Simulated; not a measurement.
# Rb3Cl6Sc, r2SCAN: a self-consistent calculation at fixed positions

Program: an electronic-structure code (development build), plane waves with its own PAW datasets. The cell is a slab in vacuum. It was generated, and needn't be a real material.

## Input

Lengths are in Å, energies in eV and positions fractional. Keys for the starting density, mixing and convergence are left out.

```yaml
crystal:
  lattice:
    - [7.356976, 0.0, 0.0]
    - [3.770094, -6.351228, 0.0]
    - [0.0, 0.0, 14.390439]
  atoms:
    - { symbol: Rb, position: [0.465483, 0.572602, 0.368194] }
    - { symbol: Rb, position: [0.817878, 0.898869, 0.163136] }
    - { symbol: Rb, position: [0.518864, 0.547826, 0.053845] }
    - { symbol: Cl, position: [0.335075, 0.89817, 0.152157] }
    - { symbol: Cl, position: [0.042636, 0.03505, 0.355461] }
    - { symbol: Cl, position: [0.058576, 0.50391, 0.350831] }
    - { symbol: Cl, position: [0.32358, 0.355588, 0.161104] }
    - { symbol: Cl, position: [0.882424, 0.37059, 0.165933] }
    - { symbol: Cl, position: [0.47565, 0.038256, 0.369036] }
    - { symbol: Sc, position: [0.197561, 0.179413, 0.284015] }
kpoints:
  mp_grid: { grid: [3, 3, 1], shift: [0.5, 0.0, 0.0] }
magnetization:
  spin_polarized: false
scf:
  occupations: { method: fermi_dirac, width: 0.0251 }
  lower_state_search: "off"
hamiltonian:
  pseudopotentials: { kind: paw }
  xc: r2scan
basis:
  ecutwfc: 500
```

## Result

- Free energy: -18496.3040 eV per cell, -1849.6304 eV per atom (its zero depends on the PAW datasets)
- Energy extrapolated to zero smearing: -18496.3040 eV per cell
- Valence electrons: 80
- k-points at the start of the run: 5
- Spin: not polarised

Electrons near each atom are the smooth valence density's integral over a sphere (radii in Å: Rb 1.40, Cl 1.28, Sc 1.40). The spheres may overlap, only waves up to 11 Å⁻¹ are summed, and the values aren't ionic charges.

| Atom | Electrons |
|---|---|
| Rb 1 | 7.44 |
| Rb 2 | 7.43 |
| Rb 3 | 7.56 |
| Cl 4 | 6.30 |
| Cl 5 | 6.35 |
| Cl 6 | 6.31 |
| Cl 7 | 6.27 |
| Cl 8 | 6.27 |
| Cl 9 | 6.36 |
| Sc 10 | 10.11 |

Long-wave Fourier components of the smooth valence density, as its integral over the cell times exp(-iG·r), in electrons:

| h k l | d, Å | Re | Im |
|---|---|---|---|
| 0 0 1 | 14.390 | 2.52 | -60.3 |
| 0 0 2 | 7.195 | -19.0 | 1.08 |
| 1 1 0 | 6.406 | -3.18 | -10.9 |
| 0 1 0 | 6.351 | -0.92 | -7.24 |
| 1 0 0 | 6.326 | -3.85 | -14.4 |
| 1 1 1 | 5.852 | -2.80 | 6.43 |
| 1 1 -1 | 5.852 | 13.1 | -7.24 |
| 0 1 1 | 5.811 | -13.6 | -0.22 |
| 0 1 -1 | 5.811 | 2.94 | 5.57 |
| 1 0 1 | 5.791 | -17.6 | 4.12 |
| 1 0 -1 | 5.791 | 7.68 | 7.58 |
| 0 0 3 | 4.797 | 5.13 | -12.7 |
| 1 1 2 | 4.785 | 13.8 | 0.02 |
| 1 1 -2 | 4.785 | 9.26 | 5.65 |

This state isn't known to be the ground state.
